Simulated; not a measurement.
# AgCrSe2HoH2, revPBE: a self-consistent calculation at fixed positions

Program: an electronic-structure code (development build), plane waves with its own PAW datasets. The cell is a stack of two films. It was generated, and needn't be a real material.

## Input

Lengths are in Å, energies in eV and positions fractional. Keys for the starting density, mixing and convergence are left out.

```yaml
crystal:
  lattice:
    - [3.61199, -0.029908, -0.081371]
    - [1.780092, 3.300055, -0.006576]
    - [-0.236697, 0.11457, 10.439586]
  atoms:
    - { symbol: Ag, position: [0.462699, 0.762793, 0.086111] }
    - { symbol: Cr, position: [0.087281, 0.467561, 0.451231] }
    - { symbol: Se, position: [0.451839, 0.800239, 0.31916] }
    - { symbol: Se, position: [0.773634, 0.116701, 0.578345] }
    - { symbol: Ho, position: [0.355502, 0.067876, 0.722122] }
    - { symbol: H, position: [0.675528, 0.385603, 0.776022] }
    - { symbol: H, position: [0.34234, 0.04808, 0.933822] }
kpoints:
  mp_grid: { grid: [6, 5, 2], shift: [0.5, 0.0, 0.5] }
magnetization:
  spin_polarized: false
scf:
  occupations: { method: fermi_dirac }
  lower_state_search: "off"
hamiltonian:
  pseudopotentials: { kind: paw }
  xc: revpbe
basis:
  ecutwfc: 420
```

## Result

- Free energy: -33279.9282 eV per cell, -4754.2755 eV per atom (its zero depends on the PAW datasets)
- Energy extrapolated to zero smearing: -33279.5625 eV per cell
- Valence electrons: 88
- k-points at the start of the run: 30
- Spin: not polarised

Electrons near each atom are the smooth valence density's integral over a sphere (radii in Å: Ag 1.40, Cr 1.40, Se 1.40, Ho 1.40, H 0.66). The spheres may overlap, only waves up to 11 Å⁻¹ are summed, and the values aren't ionic charges.

| Atom | Electrons |
|---|---|
| Ag 1 | 17.99 |
| Cr 2 | 13.42 |
| Se 3 | 15.13 |
| Se 4 | 15.68 |
| Ho 5 | 19.44 |
| H 6 | 0.68 |
| H 7 | 0.64 |

Long-wave Fourier components of the smooth valence density, as its integral over the cell times exp(-iG·r), in electrons:

| h k l | d, Å | Re | Im |
|---|---|---|---|
| 0 0 1 | 10.430 | -19.6 | 0.91 |
| 0 0 2 | 5.215 | -0.56 | -13.6 |
| 0 0 3 | 3.477 | 10.9 | -19.7 |
| 0 1 0 | 3.314 | 17.0 | 7.77 |
| 1 0 0 | 3.190 | -23.1 | -11.4 |
| 0 1 1 | 3.178 | 25.4 | 31.6 |
| 1 1 0 | 3.149 | -10.9 | -21.0 |
| 0 1 -1 | 3.140 | -26.3 | 0.44 |
| 1 0 -1 | 3.094 | -13.6 | -10.1 |
| 1 1 -1 | 3.040 | 16.5 | -9.13 |
| 1 0 1 | 3.009 | -15.1 | 0.72 |
| 1 1 1 | 2.991 | -7.42 | -20.2 |
| 0 1 2 | 2.824 | -18.1 | -14.5 |
| 1 0 -2 | 2.784 | 7.78 | 2.94 |

This state isn't known to be the ground state.
